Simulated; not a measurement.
# Pt2Sn4, PBE with spin-orbit coupling: a self-consistent calculation at fixed positions

Program: an electronic-structure code (development build), plane waves with its own PAW datasets. The cell is strained, with displaced atoms. It was generated, and needn't be a real material.

## Input

Lengths are in Å, energies in eV and positions fractional. Keys for the starting density, mixing and convergence are left out.

```yaml
crystal:
  lattice:
    - [-3.097436, 0.0346, 3.249015]
    - [3.199106, -0.041356, 3.350685]
    - [-0.075956, 6.427687, -0.006756]
  atoms:
    - { symbol: Pt, position: [0.967036, 0.980413, 0.031603] }
    - { symbol: Pt, position: [0.486222, 0.462207, 0.505567] }
    - { symbol: Sn, position: [0.025994, 0.529387, 0.268849] }
    - { symbol: Sn, position: [0.578587, 0.921041, 0.724582] }
    - { symbol: Sn, position: [0.988554, 0.551732, 0.796975] }
    - { symbol: Sn, position: [0.489135, 0.956039, 0.231247] }
kpoints:
  mp_grid: { grid: [4, 4, 3], shift: [0.0, 0.0, 0.0] }
magnetization:
  noncollinear: true
  spin_orbit: true
scf:
  occupations: { method: fermi_dirac }
hamiltonian:
  pseudopotentials: { kind: paw_fr }
  xc: pbe
basis:
  ecutwfc: 420
```

## Result

- Free energy: -49220.5277 eV per cell, -8203.4213 eV per atom (its zero depends on the PAW datasets)
- Energy extrapolated to zero smearing: -49220.4879 eV per cell
- Valence electrons: 92
- k-points at the start of the run: 26
- Spin: spinor wavefunctions, with every site's spin moment under 0.01 μB

Electrons near each atom are the smooth valence density's integral over a sphere (radii in Å: Pt 1.40, Sn 1.40). The spheres may overlap, only waves up to 11 Å⁻¹ are summed, and the values aren't ionic charges.

| Atom | Electrons |
|---|---|
| Pt 1 | 17.32 |
| Pt 2 | 17.08 |
| Sn 3 | 12.40 |
| Sn 4 | 12.47 |
| Sn 5 | 12.49 |
| Sn 6 | 12.42 |

Long-wave Fourier components of the smooth valence density, as its integral over the cell times exp(-iG·r), in electrons:

| h k l | d, Å | Re | Im |
|---|---|---|---|
| 0 0 1 | 6.426 | 1.26 | -3.09 |
| 0 1 0 | 4.627 | -0.66 | 11.8 |
| 1 0 0 | 4.484 | 0.88 | 5.03 |
| 0 1 -1 | 3.788 | 26.2 | 8.08 |
| 0 1 1 | 3.722 | 20.6 | 1.72 |
| 1 0 1 | 3.705 | 20.3 | 1.31 |
| 1 0 -1 | 3.650 | 33.4 | 5.30 |
| 1 1 0 | 3.299 | -11.5 | 9.78 |
| 0 0 2 | 3.213 | -9.97 | -3.15 |
| 1 -1 0 | 3.146 | -6.73 | 4.62 |
| 1 1 -1 | 2.936 | 0.09 | 2.11 |
| 1 1 1 | 2.933 | -2.50 | -1.98 |
| 1 -1 1 | 2.853 | -3.37 | 3.14 |
| 1 -1 -1 | 2.800 | 0.39 | -1.92 |

This state isn't known to be the ground state.
